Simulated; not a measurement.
# Ir8P4, r2SCAN: a self-consistent calculation at fixed positions

Program: an electronic-structure code (development build), plane waves with its own PAW datasets. The cell is strained, with displaced atoms. It was generated, and needn't be a real material.

## Input

Lengths are in Å, energies in eV and positions fractional. Keys for the starting density, mixing and convergence are left out.

```yaml
crystal:
  lattice:
    - [-5.614844, -0.059131, -0.000724]
    - [0.000724, 0.070002, 5.415923]
    - [2.866915, 5.74027, 2.778325]
  atoms:
    - { symbol: Ir, position: [0.893197, 0.107191, 0.25121] }
    - { symbol: Ir, position: [0.377323, 0.630541, 0.250644] }
    - { symbol: Ir, position: [0.638693, 0.890044, 0.744735] }
    - { symbol: Ir, position: [0.117377, 0.37182, 0.732545] }
    - { symbol: Ir, position: [0.623945, 0.379302, 0.729441] }
    - { symbol: Ir, position: [0.131695, 0.870816, 0.749837] }
    - { symbol: Ir, position: [0.866148, 0.624433, 0.25466] }
    - { symbol: Ir, position: [0.388398, 0.128072, 0.262563] }
    - { symbol: P, position: [0.995244, 0.005569, 0.985192] }
    - { symbol: P, position: [0.485998, 0.491463, 0.001424] }
    - { symbol: P, position: [0.758777, 0.751094, 0.514492] }
    - { symbol: P, position: [0.230644, 0.273596, 0.481375] }
kpoints:
  mp_grid: { grid: [4, 4, 3], shift: [0.5, 0.5, 0.0] }
magnetization:
  spin_polarized: false
scf:
  occupations: { method: methfessel_paxton, width: 0.1826 }
  lower_state_search: "off"
hamiltonian:
  pseudopotentials: { kind: paw }
  xc: r2scan
basis:
  ecutwfc: 500
```

## Result

- Free energy: -98631.1006 eV per cell, -8219.2584 eV per atom (its zero depends on the PAW datasets)
- Energy extrapolated to zero smearing: -98631.0995 eV per cell
- Valence electrons: 156
- k-points at the start of the run: 24
- Spin: not polarised

Electrons near each atom are the smooth valence density's integral over a sphere (radii in Å: Ir 1.40, P 1.39). The spheres may overlap, only waves up to 11 Å⁻¹ are summed, and the values aren't ionic charges.

| Atom | Electrons |
|---|---|
| Ir 1 | 16.31 |
| Ir 2 | 16.37 |
| Ir 3 | 16.37 |
| Ir 4 | 16.43 |
| Ir 5 | 16.38 |
| Ir 6 | 16.40 |
| Ir 7 | 16.38 |
| Ir 8 | 16.36 |
| P 9 | 5.69 |
| P 10 | 5.45 |
| P 11 | 5.88 |
| P 12 | 5.84 |

Long-wave Fourier components of the smooth valence density, as its integral over the cell times exp(-iG·r), in electrons:

| h k l | d, Å | Re | Im |
|---|---|---|---|
| 0 0 1 | 5.673 | -5.67 | 0.04 |
| 1 0 -1 | 5.074 | 1.53 | -2.04 |
| 1 0 0 | 4.990 | 1.04 | 1.01 |
| 0 1 1 | 4.935 | 3.02 | 2.18 |
| 0 1 0 | 4.840 | 1.21 | 0.36 |
| 1 1 0 | 3.897 | 0.27 | 1.46 |
| 1 -1 -1 | 3.897 | 0.32 | 3.76 |
| 1 -1 -2 | 3.262 | 4.41 | 0.24 |
| 1 1 1 | 3.218 | 8.08 | 0.36 |
| 1 1 -1 | 3.207 | 9.83 | -0.22 |
| 1 0 -2 | 3.168 | -2.39 | -1.27 |
| 1 -1 0 | 3.164 | 8.78 | 0.39 |
| 0 1 2 | 3.138 | -3.36 | 2.98 |
| 1 0 1 | 3.107 | -0.34 | 0.85 |

This state isn't known to be the ground state.
